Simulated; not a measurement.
# Os2P4, revPBE: a self-consistent calculation at fixed positions

Program: an electronic-structure code (development build), plane waves with its own PAW datasets. The cell is strained, with displaced atoms. It was generated, and needn't be a real material.

## Input

Lengths are in Å, energies in eV and positions fractional. Keys for the starting density, mixing and convergence are left out.

```yaml
crystal:
  lattice:
    - [5.067049, 0.101826, 0.082009]
    - [0.117636, 6.080702, -0.079946]
    - [0.046843, -0.039527, 2.787861]
  atoms:
    - { symbol: Os, position: [0.001794, 0.017052, 0.96881] }
    - { symbol: Os, position: [0.519899, 0.514806, 0.429933] }
    - { symbol: P, position: [0.135904, 0.370918, 0.020062] }
    - { symbol: P, position: [0.842863, 0.626075, 0.086538] }
    - { symbol: P, position: [0.659399, 0.124299, 0.463016] }
    - { symbol: P, position: [0.316437, 0.869503, 0.505623] }
kpoints:
  mp_grid: { grid: [4, 3, 6], shift: [0.0, 0.5, 0.5] }
magnetization:
  spin_polarized: false
scf:
  occupations: { method: fermi_dirac }
  lower_state_search: "off"
hamiltonian:
  pseudopotentials: { kind: paw }
  xc: revpbe
basis:
  ecutwfc: 420
```

## Result

- Free energy: -25820.2788 eV per cell, -4303.3798 eV per atom (its zero depends on the PAW datasets)
- Energy extrapolated to zero smearing: -25820.2679 eV per cell
- Valence electrons: 52
- k-points at the start of the run: 36
- Spin: not polarised

Electrons near each atom are the smooth valence density's integral over a sphere (radii in Å: Os 1.40, P 1.39). The spheres may overlap, only waves up to 11 Å⁻¹ are summed, and the values aren't ionic charges.

| Atom | Electrons |
|---|---|
| Os 1 | 15.63 |
| Os 2 | 15.46 |
| P 3 | 5.05 |
| P 4 | 5.60 |
| P 5 | 5.10 |
| P 6 | 5.25 |

Long-wave Fourier components of the smooth valence density, as the integral over the cell of the density times exp(-iG·r), in electrons:

| h k l | d, Å | Re | Im |
|---|---|---|---|
| 0 1 0 | 6.075 | -0.02 | -0.15 |
| 1 0 0 | 5.062 | 0.97 | 1.53 |
| 1 1 0 | 3.968 | 18.8 | -4.16 |
| 1 -1 0 | 3.814 | 18.0 | 0.46 |
| 0 2 0 | 3.038 | 17.8 | -3.74 |
| 0 0 1 | 2.786 | 0.50 | -3.25 |
| 1 2 0 | 2.652 | 4.35 | 1.14 |
| 0 1 -1 | 2.560 | 10.6 | -6.74 |
| 1 -2 0 | 2.560 | -3.82 | 0.90 |
| 2 0 0 | 2.531 | 12.7 | -2.35 |
| 0 1 1 | 2.506 | 11.5 | 3.40 |
| 1 0 1 | 2.476 | 16.9 | 3.44 |
| 1 0 -1 | 2.407 | 14.1 | -4.97 |
| 2 1 0 | 2.370 | -2.17 | 1.01 |

This state isn't known to be the ground state.
